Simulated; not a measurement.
# Br4Se4, r2SCAN: a self-consistent calculation at fixed positions

Program: an electronic-structure code (development build), plane waves with its own PAW datasets. The cell is a known structure type with other elements put in, at an estimated volume. It was generated, and needn't be a real material.

## Input

Lengths are in Å, energies in eV and positions fractional. Keys for the starting density, mixing and convergence are left out.

```yaml
crystal:
  lattice:
    - [-13.94426, 0.0, 0.0]
    - [0.0, -3.508289, 2.71081]
    - [0.0, 3.508289, 2.71081]
  atoms:
    - { symbol: Br, position: [0.83814, 0.94333, 0.05667] }
    - { symbol: Br, position: [0.16186, 0.05667, 0.94333] }
    - { symbol: Br, position: [0.66186, 0.44333, 0.55667] }
    - { symbol: Br, position: [0.33814, 0.55667, 0.44333] }
    - { symbol: Se, position: [0.9532, 0.1903, 0.4087] }
    - { symbol: Se, position: [0.0468, 0.4087, 0.1903] }
    - { symbol: Se, position: [0.5468, 0.6903, 0.9087] }
    - { symbol: Se, position: [0.4532, 0.9087, 0.6903] }
kpoints:
  mp_grid: { grid: [2, 4, 4], shift: [0.5, 0.0, 0.0] }
magnetization:
  spin_polarized: false
scf:
  occupations: { method: fermi_dirac, width: 0.0227 }
  lower_state_search: "off"
hamiltonian:
  pseudopotentials: { kind: paw }
  xc: r2scan
basis:
  ecutwfc: 500
```

## Result

- Free energy: -33083.4490 eV per cell, -4135.4311 eV per atom (its zero depends on the PAW datasets)
- Energy extrapolated to zero smearing: -33083.4490 eV per cell
- Valence electrons: 92
- k-points at the start of the run: 7
- Spin: not polarised

Electrons near each atom are the smooth valence density's integral over a sphere (radii in Å: Br 1.40, Se 1.40). The spheres may overlap, only waves up to 11 Å⁻¹ are summed, and the values aren't ionic charges.

| Atom | Electrons |
|---|---|
| Br 1 | 6.09 |
| Br 2 | 6.09 |
| Br 3 | 6.09 |
| Br 4 | 6.09 |
| Se 5 | 15.40 |
| Se 6 | 15.40 |
| Se 7 | 15.40 |
| Se 8 | 15.40 |

Long-wave Fourier components of the smooth valence density, as its integral over the cell times exp(-iG·r), in electrons:

| h k l | d, Å | Re | Im |
|---|---|---|---|
| 2 0 0 | 6.972 | 38.0 | 0.00 |
| 1 0 1 | 4.101 | -3.03 | -35.6 |
| 1 0 -1 | 4.101 | -3.03 | 35.6 |
| 1 1 0 | 4.101 | -3.03 | -35.6 |
| 1 -1 0 | 4.101 | -3.03 | 35.6 |
| 2 0 1 | 3.654 | -0.44 | -15.9 |
| 2 0 -1 | 3.654 | 0.44 | -15.9 |
| 2 1 0 | 3.654 | 0.44 | 15.9 |
| 2 -1 0 | 3.654 | -0.44 | 15.9 |
| 0 1 -1 | 3.508 | 20.2 | 0.00 |
| 4 0 0 | 3.486 | 9.47 | 0.00 |
| 1 1 -1 | 3.402 | -20.8 | 0.00 |
| 1 -1 1 | 3.402 | 20.8 | 0.00 |
| 3 0 1 | 3.152 | -18.2 | -20.9 |

This state isn't known to be the ground state.
